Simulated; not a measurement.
# Li4Se8Ga4, PBE: a self-consistent calculation at fixed positions

Program: an electronic-structure code (development build), plane waves with its own PAW datasets. The cell matches entry 1531591 of the Crystallography Open Database, at 1.045 times its volume per atom.

## Input

Lengths are in Å, energies in eV and positions fractional. Keys for the starting density, mixing and convergence are left out.

```yaml
crystal:
  lattice:
    - [6.932032, 0.0, 0.0]
    - [0.0, 8.357604, 0.0]
    - [0.0, 0.0, 6.630684]
  atoms:
    - { symbol: Li, position: [0.41, 0.878, 0.118] }
    - { symbol: Li, position: [0.59, 0.122, 0.618] }
    - { symbol: Li, position: [0.09, 0.378, 0.618] }
    - { symbol: Li, position: [0.91, 0.622, 0.118] }
    - { symbol: Se, position: [0.9064, 0.6348, 0.5064] }
    - { symbol: Se, position: [0.0936, 0.3652, 0.0064] }
    - { symbol: Se, position: [0.5936, 0.1348, 0.0064] }
    - { symbol: Se, position: [0.4064, 0.8652, 0.5064] }
    - { symbol: Se, position: [0.0661, 0.8814, 0.9907] }
    - { symbol: Se, position: [0.9339, 0.1186, 0.4907] }
    - { symbol: Se, position: [0.4339, 0.3814, 0.4907] }
    - { symbol: Se, position: [0.5661, 0.6186, 0.9907] }
    - { symbol: Ga, position: [0.073, 0.8741, 0.6229] }
    - { symbol: Ga, position: [0.927, 0.1259, 0.1229] }
    - { symbol: Ga, position: [0.427, 0.3741, 0.1229] }
    - { symbol: Ga, position: [0.573, 0.6259, 0.6229] }
kpoints:
  mp_grid: { grid: [3, 2, 3], shift: [0.0, 0.0, 0.5] }
magnetization:
  spin_polarized: false
scf:
  occupations: { method: fermi_dirac }
  lower_state_search: "off"
hamiltonian:
  pseudopotentials: { kind: paw }
  xc: pbe
basis:
  ecutwfc: 420
```

## Result

- Free energy: -59718.0929 eV per cell, -3732.3808 eV per atom (its zero depends on the PAW datasets)
- Energy extrapolated to zero smearing: -59718.0929 eV per cell
- Valence electrons: 192
- k-points at the start of the run: 8
- Spin: not polarised

Electrons near each atom are the smooth valence density's integral over a sphere (radii in Å: Li 1.40, Se 1.40, Ga 1.40). The spheres may overlap, only waves up to 11 Å⁻¹ are summed, and the values aren't ionic charges.

| Atom | Electrons |
|---|---|
| Li 1 | 2.74 |
| Li 2 | 2.74 |
| Li 3 | 2.74 |
| Li 4 | 2.74 |
| Se 5 | 15.09 |
| Se 6 | 15.09 |
| Se 7 | 15.09 |
| Se 8 | 15.09 |
| Se 9 | 15.10 |
| Se 10 | 15.10 |
| Se 11 | 15.10 |
| Se 12 | 15.10 |
| Ga 13 | 12.10 |
| Ga 14 | 12.10 |
| Ga 15 | 12.10 |
| Ga 16 | 12.10 |

Long-wave Fourier components of the smooth valence density, as its integral over the cell times exp(-iG·r), in electrons:

| h k l | d, Å | Re | Im |
|---|---|---|---|
| 1 1 0 | 5.336 | 29.2 | 0.00 |
| 1 -1 0 | 5.336 | 29.2 | 0.00 |
| 0 1 1 | 5.194 | -21.5 | -21.8 |
| 0 1 -1 | 5.194 | 21.5 | -21.8 |
| 0 2 0 | 4.179 | -2.36 | 0.00 |
| 1 1 1 | 4.157 | 8.49 | 10.4 |
| 1 1 -1 | 4.157 | -8.49 | 10.4 |
| 1 -1 1 | 4.157 | 8.49 | 10.4 |
| 1 -1 -1 | 4.157 | -8.49 | 10.4 |
| 1 2 0 | 3.579 | 67.8 | 0.00 |
| 1 -2 0 | 3.579 | -67.8 | 0.00 |
| 2 0 0 | 3.466 | 77.2 | 0.00 |
| 0 0 2 | 3.315 | 94.1 | -43.9 |
| 2 1 0 | 3.202 | 7.20 | 0.00 |

This state isn't known to be the ground state.
